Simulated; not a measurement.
# Mg2Ir2Sb2, a composed functional: a self-consistent calculation at fixed positions

Program: an electronic-structure code (development build), plane waves with its own PAW datasets. The cell is a known structure type with other elements put in, then strained and with its atoms displaced. It was generated, and needn't be a real material.

## Input

Lengths are in Å, energies in eV and positions fractional. Keys for the starting density, mixing and convergence are left out.

```yaml
crystal:
  lattice:
    - [4.312866, 0.008655, -0.012311]
    - [0.008655, 4.344079, 0.004718]
    - [-0.020984, 0.008042, 7.326114]
  atoms:
    - { symbol: Mg, position: [0.03335, 0.956558, 0.002232] }
    - { symbol: Mg, position: [0.538988, 0.589525, 0.023036] }
    - { symbol: Ir, position: [0.453419, 0.995678, 0.62304] }
    - { symbol: Ir, position: [0.992197, 0.506851, 0.333814] }
    - { symbol: Sb, position: [0.514931, 0.004354, 0.207153] }
    - { symbol: Sb, position: [0.977259, 0.500835, 0.788372] }
kpoints:
  mp_grid: { grid: [3, 3, 2], shift: [0, 0, 0] }
magnetization:
  spin_polarized: false
scf:
  occupations: { method: fermi_dirac, width: 0.0259 }
hamiltonian:
  pseudopotentials: { kind: paw }
  xc:
    exchange: pbe
    correlation: pbe
    exx: [{ coeff: 0.294, omega: 1.096 }, { coeff: 0.094 }]
basis:
  ecutwfc: 420
```

## Result

The hybrid ran on the mesh above. Its free energy and density were then corrected to a 4×4×3 mesh, by adding the change that a PBE run showed between the two meshes.

- Free energy: -40690.4161 eV per cell, -6781.7360 eV per atom (its zero depends on the PAW datasets)
- Valence electrons: 84
- k-points at the start of the run: 10
- Spin: not polarised

Electrons near each atom are the smooth valence density's integral over a sphere (radii in Å: Mg 1.40, Ir 1.40, Sb 1.40). The spheres may overlap, only waves up to 11 Å⁻¹ are summed, and the values aren't ionic charges.

| Atom | Electrons |
|---|---|
| Mg 1 | 9.30 |
| Mg 2 | 9.45 |
| Ir 3 | 15.42 |
| Ir 4 | 15.49 |
| Sb 5 | 13.26 |
| Sb 6 | 13.11 |

Long-wave Fourier components of the smooth valence density, as its integral over the cell times exp(-iG·r), in electrons:

| h k l | d, Å | Re | Im |
|---|---|---|---|
| 0 0 1 | 7.326 | 6.24 | -3.94 |
| 0 1 0 | 4.344 | 0.96 | 7.32 |
| 1 0 0 | 4.313 | 0.55 | -0.15 |
| 0 1 1 | 3.740 | -0.75 | 5.14 |
| 0 1 -1 | 3.733 | -1.83 | 6.26 |
| 1 0 -1 | 3.726 | -0.62 | 0.45 |
| 1 0 1 | 3.707 | 4.70 | 5.65 |
| 0 0 2 | 3.663 | -8.40 | -4.52 |
| 1 1 0 | 3.067 | -25.6 | -8.17 |
| 1 -1 0 | 3.054 | -24.6 | -5.43 |
| 1 1 -1 | 2.831 | 14.8 | -3.47 |
| 1 1 1 | 2.826 | 21.5 | -1.30 |
| 1 -1 -1 | 2.825 | 16.3 | 0.20 |
| 1 -1 1 | 2.814 | 22.2 | 1.69 |

This state isn't known to be the ground state.
